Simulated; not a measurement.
# WBr3, CAM-B3LYP: a self-consistent calculation at fixed positions

Program: an electronic-structure code (development build), plane waves with its own PAW datasets. The system is an isolated atom, molecule or cluster in a periodic box.

## Input

Lengths are in Å, energies in eV and positions fractional. Keys for the starting density, mixing and convergence are left out.

```yaml
crystal:
  lattice:
    - [12.645433, 0.0, 0.0]
    - [0.0, 12.645433, 0.0]
    - [0.0, 0.0, 12.645433]
  atoms:
    - { symbol: W, position: [0.5, 0.5, 0.5], spin: 1 }
    - { symbol: Br, position: [0.709280515, 0.5, 0.585975954] }
    - { symbol: Br, position: [0.395359743, 0.681242242, 0.585975954] }
    - { symbol: Br, position: [0.395359743, 0.318757758, 0.585975954] }
kpoints:
  mp_grid: { grid: [1, 1, 1], shift: [0, 0, 0] }
magnetization:
  spin_polarized: true
scf:
  occupations: { method: fermi_dirac }
hamiltonian:
  pseudopotentials: { kind: paw }
  xc: cam_b3lyp
total_charge: -1
basis:
  ecutwfc: 420
```

## Result

- Free energy: -18804.5457 eV per cell, -4701.1364 eV per atom (its zero depends on the PAW datasets)
- Energy extrapolated to zero smearing: -18804.5457 eV per cell
- Valence electrons: 36
- k-points at the start of the run: 1
- Spin: collinear
- Total spin moment of the cell: about 4.0 μB

Electrons near each atom are the smooth valence density's integral over a sphere (radii in Å: W 1.40, Br 1.40). The spheres may overlap, only waves up to 11 Å⁻¹ are summed, and the values aren't ionic charges. The spin moments are the program's own, from other spheres that don't overlap.

| Atom | Electrons | Spin moment, μB |
|---|---|---|
| W 1 | 11.77 | 2.90 |
| Br 2 | 6.02 | 0.02 |
| Br 3 | 6.01 | 0.00 |
| Br 4 | 6.01 | 0.00 |

Long-wave Fourier components of the smooth valence density, as its integral over the cell times exp(-iG·r), in electrons:

| h k l | d, Å | Re | Im |
|---|---|---|---|
| 0 0 1 | 12.645 | -31.2 | 10.8 |
| 0 1 0 | 12.645 | -26.0 | 0.00 |
| 1 0 0 | 12.645 | -26.0 | -1.81 |
| 0 1 1 | 8.942 | 23.0 | -6.27 |
| 0 1 -1 | 8.942 | 23.0 | 6.27 |
| 1 0 1 | 8.942 | 23.8 | -4.79 |
| 1 0 -1 | 8.942 | 22.1 | 7.74 |
| 1 1 0 | 8.942 | 18.6 | -3.00 |
| 1 -1 0 | 8.942 | 18.6 | -3.00 |
| 1 1 1 | 7.301 | -15.5 | 5.40 |
| 1 1 -1 | 7.301 | -18.4 | -0.53 |
| 1 -1 1 | 7.301 | -15.5 | 5.40 |
| 1 -1 -1 | 7.301 | -18.4 | -0.53 |
| 0 0 2 | 6.323 | 20.0 | -15.7 |

This state isn't known to be the ground state.
